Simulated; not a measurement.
# Tl2Pd4P10, r2SCAN: a self-consistent calculation at fixed positions

Program: an electronic-structure code (development build), plane waves with its own PAW datasets. The cell is a known structure type with other elements put in, at an estimated volume. It was generated, and needn't be a real material.

## Input

Lengths are in Å, energies in eV and positions fractional. Keys for the starting density, mixing and convergence are left out.

```yaml
crystal:
  lattice:
    - [-3.36601406, 4.08362504, 5.57344924]
    - [6.73202712, 0.0, 0.0]
    - [3.36601406, 4.08362504, -5.57344924]
  atoms:
    - { symbol: Tl, position: [0.638, 0.388, 0.862] }
    - { symbol: Tl, position: [0.362, 0.612, 0.138] }
    - { symbol: Pd, position: [0.0, 0.0, 0.0] }
    - { symbol: Pd, position: [0.5, 0.0, 0.5] }
    - { symbol: Pd, position: [0.0, 0.0, 0.5] }
    - { symbol: Pd, position: [0.0, 0.5, 0.5] }
    - { symbol: P, position: [0.333, 0.083, 0.167] }
    - { symbol: P, position: [0.667, 0.917, 0.833] }
    - { symbol: P, position: [0.046, 0.369, 0.808] }
    - { symbol: P, position: [0.692, 0.869, 0.454] }
    - { symbol: P, position: [0.954, 0.131, 0.192] }
    - { symbol: P, position: [0.308, 0.631, 0.546] }
    - { symbol: P, position: [0.954, 0.631, 0.192] }
    - { symbol: P, position: [0.308, 0.131, 0.546] }
    - { symbol: P, position: [0.046, 0.869, 0.808] }
    - { symbol: P, position: [0.692, 0.369, 0.454] }
kpoints:
  mp_grid: { grid: [3, 3, 3], shift: [0.0, 0.0, 0.0] }
magnetization:
  spin_polarized: false
scf:
  occupations: { method: fermi_dirac }
  lower_state_search: "off"
hamiltonian:
  pseudopotentials: { kind: paw }
  xc: r2scan
basis:
  ecutwfc: 500
```

## Result

- Free energy: -58437.9586 eV per cell, -3652.3724 eV per atom (its zero depends on the PAW datasets)
- Energy extrapolated to zero smearing: -58437.8203 eV per cell
- Valence electrons: 148
- k-points at the start of the run: 8
- Spin: not polarised

Electrons near each atom are the smooth valence density's integral over a sphere (radii in Å: Tl 1.40, Pd 1.40, P 1.39). The spheres may overlap, only waves up to 11 Å⁻¹ are summed, and the values aren't ionic charges.

| Atom | Electrons |
|---|---|
| Tl 1 | 11.16 |
| Tl 2 | 11.16 |
| Pd 3 | 18.39 |
| Pd 4 | 18.39 |
| Pd 5 | 18.60 |
| Pd 6 | 18.60 |
| P 7 | 4.58 |
| P 8 | 4.58 |
| P 9 | 4.95 |
| P 10 | 4.95 |
| P 11 | 4.95 |
| P 12 | 4.95 |
| P 13 | 4.95 |
| P 14 | 4.95 |
| P 15 | 4.95 |
| P 16 | 4.95 |

Long-wave Fourier components of the smooth valence density, as its integral over the cell times exp(-iG·r), in electrons:

| h k l | d, Å | Re | Im |
|---|---|---|---|
| 0 0 1 | 6.588 | -23.8 | 0.00 |
| 1 0 0 | 6.588 | 23.8 | 0.00 |
| 1 -1 -1 | 5.763 | 21.7 | 0.00 |
| 0 1 0 | 5.763 | 21.7 | 0.00 |
| 1 0 -1 | 5.573 | 9.25 | 0.00 |
| 1 0 1 | 4.084 | -9.85 | 0.00 |
| 1 -1 -2 | 3.800 | -12.4 | 0.00 |
| 2 -1 -1 | 3.800 | 12.4 | 0.00 |
| 0 1 -1 | 3.800 | -12.4 | 0.00 |
| 1 1 0 | 3.800 | 12.4 | 0.00 |
| 1 0 -2 | 3.382 | 36.9 | 0.00 |
| 2 0 -1 | 3.382 | -36.9 | 0.00 |
| 1 -2 -1 | 3.366 | 2.80 | 0.00 |
| 0 1 2 | 3.332 | 32.8 | 0.00 |

This state isn't known to be the ground state.
